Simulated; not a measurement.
# Li2Nb2O6, a composed functional: a self-consistent calculation at fixed positions

Program: an electronic-structure code (development build), plane waves with its own PAW datasets. The cell matches entry 2101180 of the Crystallography Open Database, at 0.968 times its volume per atom.

## Input

Lengths are in Å, energies in eV and positions fractional. Keys for the starting density, mixing and convergence are left out.

```yaml
crystal:
  lattice:
    - [2.61742574, 1.51117263, 4.56548886]
    - [-2.61742574, 1.51117263, 4.56548886]
    - [0.0, -3.02234526, 4.56548886]
  atoms:
    - { symbol: Li, position: [0.25, 0.25, 0.25] }
    - { symbol: Li, position: [0.75, 0.75, 0.75] }
    - { symbol: Nb, position: [0.0, 0.0, 0.0] }
    - { symbol: Nb, position: [0.5, 0.5, 0.5] }
    - { symbol: O, position: [0.1431, 0.3568, 0.75] }
    - { symbol: O, position: [0.75, 0.1431, 0.3568] }
    - { symbol: O, position: [0.3568, 0.75, 0.1431] }
    - { symbol: O, position: [0.8569, 0.6432, 0.25] }
    - { symbol: O, position: [0.25, 0.8569, 0.6432] }
    - { symbol: O, position: [0.6432, 0.25, 0.8569] }
kpoints:
  mp_grid: { grid: [4, 4, 4], shift: [0.5, 0.5, 0.5] }
magnetization:
  spin_polarized: false
scf:
  occupations: { method: methfessel_paxton, width: 0.2695 }
  lower_state_search: "off"
hamiltonian:
  pseudopotentials: { kind: paw }
  xc: { exchange: rpbe, correlation: pbe }
basis:
  ecutwfc: 420
```

## Result

- Free energy: -12954.6441 eV per cell, -1295.4644 eV per atom (its zero depends on the PAW datasets)
- Energy extrapolated to zero smearing: -12954.6441 eV per cell
- Valence electrons: 68
- k-points at the start of the run: 12
- Spin: not polarised

Electrons near each atom are the smooth valence density's integral over a sphere (radii in Å: Li 1.40, Nb 1.40, O 0.95). The spheres may overlap, only waves up to 11 Å⁻¹ are summed, and the values aren't ionic charges.

| Atom | Electrons |
|---|---|
| Li 1 | 2.95 |
| Li 2 | 2.95 |
| Nb 3 | 12.09 |
| Nb 4 | 12.09 |
| O 5 | 5.80 |
| O 6 | 5.80 |
| O 7 | 5.80 |
| O 8 | 5.80 |
| O 9 | 5.80 |
| O 10 | 5.80 |

Long-wave Fourier components of the smooth valence density, as its integral over the cell times exp(-iG·r), in electrons:

| h k l | d, Å | Re | Im |
|---|---|---|---|
| 1 1 1 | 4.566 | 0.02 | 0.00 |
| 1 0 1 | 3.780 | 17.9 | 0.00 |
| 1 1 0 | 3.780 | 17.9 | 0.00 |
| 0 1 1 | 3.780 | 17.9 | 0.00 |
| 2 1 1 | 2.732 | 10.6 | 0.00 |
| 1 2 1 | 2.732 | 10.6 | 0.00 |
| 1 1 2 | 2.732 | 10.6 | 0.00 |
| 1 0 -1 | 2.617 | 3.71 | 0.00 |
| 1 -1 0 | 2.617 | 3.71 | 0.00 |
| 0 1 -1 | 2.617 | 3.71 | 0.00 |
| 2 2 2 | 2.283 | -15.5 | 0.00 |
| 1 2 0 | 2.271 | 15.9 | 0.00 |
| 2 0 1 | 2.271 | 15.9 | 0.00 |
| 2 1 0 | 2.271 | -15.9 | 0.00 |

This state isn't known to be the ground state.
